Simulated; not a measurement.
# NiV2Se4, PBE: a self-consistent calculation at fixed positions

Program: an electronic-structure code (development build), plane waves with its own PAW datasets. The cell is strained, with displaced atoms. It was generated, and needn't be a real material.

## Input

Lengths are in Å, energies in eV and positions fractional. Keys for the starting density, mixing and convergence are left out.

```yaml
crystal:
  lattice:
    - [-0.00011, 3.515588, 0.000728]
    - [6.617809, -1.758002, -0.000609]
    - [2.832958, -0.001251, -5.606391]
  atoms:
    - { symbol: Ni, position: [0.99428, 0.024318, 0.973986] }
    - { symbol: V, position: [0.725619, 0.487964, 0.309471] }
    - { symbol: V, position: [0.206189, 0.522047, 0.711276] }
    - { symbol: Se, position: [0.611907, 0.270842, 0.002415] }
    - { symbol: Se, position: [0.377681, 0.734613, 0.954332] }
    - { symbol: Se, position: [0.119141, 0.203562, 0.562283] }
    - { symbol: Se, position: [0.874027, 0.771825, 0.464676] }
kpoints:
  mp_grid: { grid: [5, 3, 3], shift: [0.5, 0.5, 0.5] }
magnetization:
  spin_polarized: false
scf:
  occupations: { method: fermi_dirac }
  lower_state_search: "off"
hamiltonian:
  pseudopotentials: { kind: paw }
  xc: pbe
basis:
  ecutwfc: 420
```

## Result

- Free energy: -33544.2615 eV per cell, -4792.0374 eV per atom (its zero depends on the PAW datasets)
- Energy extrapolated to zero smearing: -33544.1452 eV per cell
- Valence electrons: 108
- k-points at the start of the run: 23
- Spin: not polarised

Electrons near each atom are the smooth valence density's integral over a sphere (radii in Å: Ni 1.38, V 1.40, Se 1.40). The spheres may overlap, only waves up to 11 Å⁻¹ are summed, and the values aren't ionic charges.

| Atom | Electrons |
|---|---|
| Ni 1 | 17.61 |
| V 2 | 12.04 |
| V 3 | 12.33 |
| Se 4 | 15.14 |
| Se 5 | 15.03 |
| Se 6 | 15.11 |
| Se 7 | 15.18 |

Long-wave Fourier components of the smooth valence density, as its integral over the cell times exp(-iG·r), in electrons:

| h k l | d, Å | Re | Im |
|---|---|---|---|
| 0 1 0 | 5.906 | -3.34 | -1.30 |
| 0 0 1 | 5.606 | 10.2 | 9.18 |
| 0 1 1 | 5.485 | 16.1 | -1.16 |
| 0 1 -1 | 3.376 | 10.3 | -6.18 |
| 1 0 0 | 3.370 | 14.8 | 0.52 |
| 1 -1 0 | 3.369 | 16.9 | 0.21 |
| 0 2 1 | 3.297 | 13.9 | -2.34 |
| 0 1 2 | 3.140 | 11.0 | -1.46 |
| 1 -1 -1 | 3.068 | 5.85 | 5.97 |
| 1 0 1 | 3.067 | 4.84 | 3.41 |
| 0 2 0 | 2.953 | -11.5 | -7.44 |
| 0 0 2 | 2.803 | 35.6 | 8.41 |
| 0 2 2 | 2.743 | -38.2 | -0.78 |
| 1 0 -1 | 2.737 | -36.6 | -6.06 |

This state isn't known to be the ground state.
